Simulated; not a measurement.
# Sn4Zr2, r2SCAN: a self-consistent calculation at fixed positions

Program: an electronic-structure code (development build), plane waves with its own PAW datasets. The cell is a known structure type with other elements put in, then strained and with its atoms displaced. It was generated, and needn't be a real material.

## Input

Lengths are in Å, energies in eV and positions fractional. Keys for the starting density, mixing and convergence are left out.

```yaml
crystal:
  lattice:
    - [4.140028, -0.036587, -0.079942]
    - [2.142308, -8.523557, -0.095123]
    - [0.079337, -0.0277, -4.033096]
  atoms:
    - { symbol: Sn, position: [0.75695, 0.497219, 0.670458] }
    - { symbol: Sn, position: [0.221135, 0.487851, 0.166253] }
    - { symbol: Zr, position: [0.126583, 0.786787, 0.783933] }
    - { symbol: Zr, position: [0.893952, 0.249048, 0.260129] }
    - { symbol: Sn, position: [0.393361, 0.119428, 0.728474] }
    - { symbol: Sn, position: [0.577821, 0.907546, 0.333014] }
kpoints:
  mp_grid: { grid: [5, 2, 5], shift: [0.0, 0.0, 0.5] }
magnetization:
  spin_polarized: false
scf:
  occupations: { method: fermi_dirac, width: 0.0431 }
  lower_state_search: "off"
hamiltonian:
  pseudopotentials: { kind: paw }
  xc: r2scan
basis:
  ecutwfc: 500
```

## Result

- Free energy: -32544.6987 eV per cell, -5424.1164 eV per atom (its zero depends on the PAW datasets)
- Energy extrapolated to zero smearing: -32544.6919 eV per cell
- Valence electrons: 80
- k-points at the start of the run: 26
- Spin: not polarised

Electrons near each atom are the smooth valence density's integral over a sphere (radii in Å: Sn 1.40, Zr 1.40). The spheres may overlap, only waves up to 11 Å⁻¹ are summed, and the values aren't ionic charges.

| Atom | Electrons |
|---|---|
| Sn 1 | 12.49 |
| Sn 2 | 12.51 |
| Zr 3 | 9.88 |
| Zr 4 | 10.10 |
| Sn 5 | 12.54 |
| Sn 6 | 12.53 |

Long-wave Fourier components of the smooth valence density, as its integral over the cell times exp(-iG·r), in electrons:

| h k l | d, Å | Re | Im |
|---|---|---|---|
| 0 1 0 | 8.504 | -3.04 | -3.22 |
| 0 2 0 | 4.252 | 10.0 | 4.67 |
| 1 1 0 | 4.036 | -11.4 | -2.61 |
| 0 0 1 | 4.031 | -5.02 | 1.13 |
| 1 0 0 | 4.004 | -2.95 | -2.09 |
| 0 1 1 | 3.660 | -8.28 | 1.39 |
| 0 1 -1 | 3.624 | -1.32 | -1.51 |
| 1 2 0 | 3.369 | -17.4 | 3.72 |
| 1 -1 0 | 3.315 | -14.6 | -1.33 |
| 0 2 1 | 2.944 | 10.5 | -2.99 |
| 1 1 1 | 2.912 | 9.97 | 10.7 |
| 0 2 -1 | 2.907 | -14.8 | -0.37 |
| 1 0 1 | 2.891 | 7.15 | -11.6 |
| 0 3 0 | 2.835 | -24.9 | 0.72 |

This state isn't known to be the ground state.
